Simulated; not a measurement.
# Sr2F2Zn2P2, r2SCAN: a self-consistent calculation at fixed positions

Program: an electronic-structure code (development build), plane waves with its own PAW datasets. The cell is strained, with displaced atoms. It was generated, and needn't be a real material.

## Input

Lengths are in Å, energies in eV and positions fractional. Keys for the starting density, mixing and convergence are left out.

```yaml
crystal:
  lattice:
    - [4.129319, 0.058105, -0.032566]
    - [0.058105, 4.041481, 0.024245]
    - [-0.072792, 0.054193, 8.835609]
  atoms:
    - { symbol: Sr, position: [0.242471, 0.242661, 0.351989] }
    - { symbol: Sr, position: [0.75128, 0.748559, 0.658711] }
    - { symbol: F, position: [0.250197, 0.758844, 0.500735] }
    - { symbol: F, position: [0.749198, 0.243075, 0.498031] }
    - { symbol: Zn, position: [0.250784, 0.754247, 0.997519] }
    - { symbol: Zn, position: [0.741517, 0.257818, 0.999252] }
    - { symbol: P, position: [0.748572, 0.744913, 0.162565] }
    - { symbol: P, position: [0.24222, 0.264618, 0.834355] }
kpoints:
  mp_grid: { grid: [4, 5, 2], shift: [0.5, 0.5, 0.0] }
magnetization:
  spin_polarized: false
scf:
  occupations: { method: fermi_dirac, width: 0.0311 }
  lower_state_search: "off"
hamiltonian:
  pseudopotentials: { kind: paw }
  xc: r2scan
basis:
  ecutwfc: 500
```

## Result

- Free energy: -16910.5251 eV per cell, -2113.8156 eV per atom (its zero depends on the PAW datasets)
- Energy extrapolated to zero smearing: -16910.5251 eV per cell
- Valence electrons: 68
- k-points at the start of the run: 20
- Spin: not polarised

Electrons near each atom are the smooth valence density's integral over a sphere (radii in Å: Sr 1.40, F 0.96, Zn 1.40, P 1.39). The spheres may overlap, only waves up to 11 Å⁻¹ are summed, and the values aren't ionic charges.

| Atom | Electrons |
|---|---|
| Sr 1 | 8.07 |
| Sr 2 | 8.03 |
| F 3 | 6.77 |
| F 4 | 6.77 |
| Zn 5 | 11.32 |
| Zn 6 | 11.32 |
| P 7 | 4.59 |
| P 8 | 4.62 |

Long-wave Fourier components of the smooth valence density, as its integral over the cell times exp(-iG·r), in electrons:

| h k l | d, Å | Re | Im |
|---|---|---|---|
| 0 0 1 | 8.834 | 3.62 | 0.56 |
| 0 0 2 | 4.417 | 24.9 | 0.76 |
| 1 0 0 | 4.128 | -0.13 | -0.01 |
| 0 1 0 | 4.040 | 0.25 | 0.01 |
| 1 0 -1 | 3.763 | 3.96 | 0.40 |
| 1 0 1 | 3.716 | -5.22 | 0.31 |
| 0 1 1 | 3.692 | -6.10 | -0.02 |
| 0 1 -1 | 3.657 | 3.87 | 0.77 |
| 1 0 -2 | 3.041 | -12.8 | -0.80 |
| 0 1 2 | 3.000 | 12.3 | -0.36 |
| 1 0 2 | 2.991 | 11.2 | -0.26 |
| 0 1 -2 | 2.963 | -11.2 | -0.66 |
| 0 0 3 | 2.945 | 11.0 | -0.62 |
| 1 1 0 | 2.929 | 15.1 | -0.70 |

This state isn't known to be the ground state.
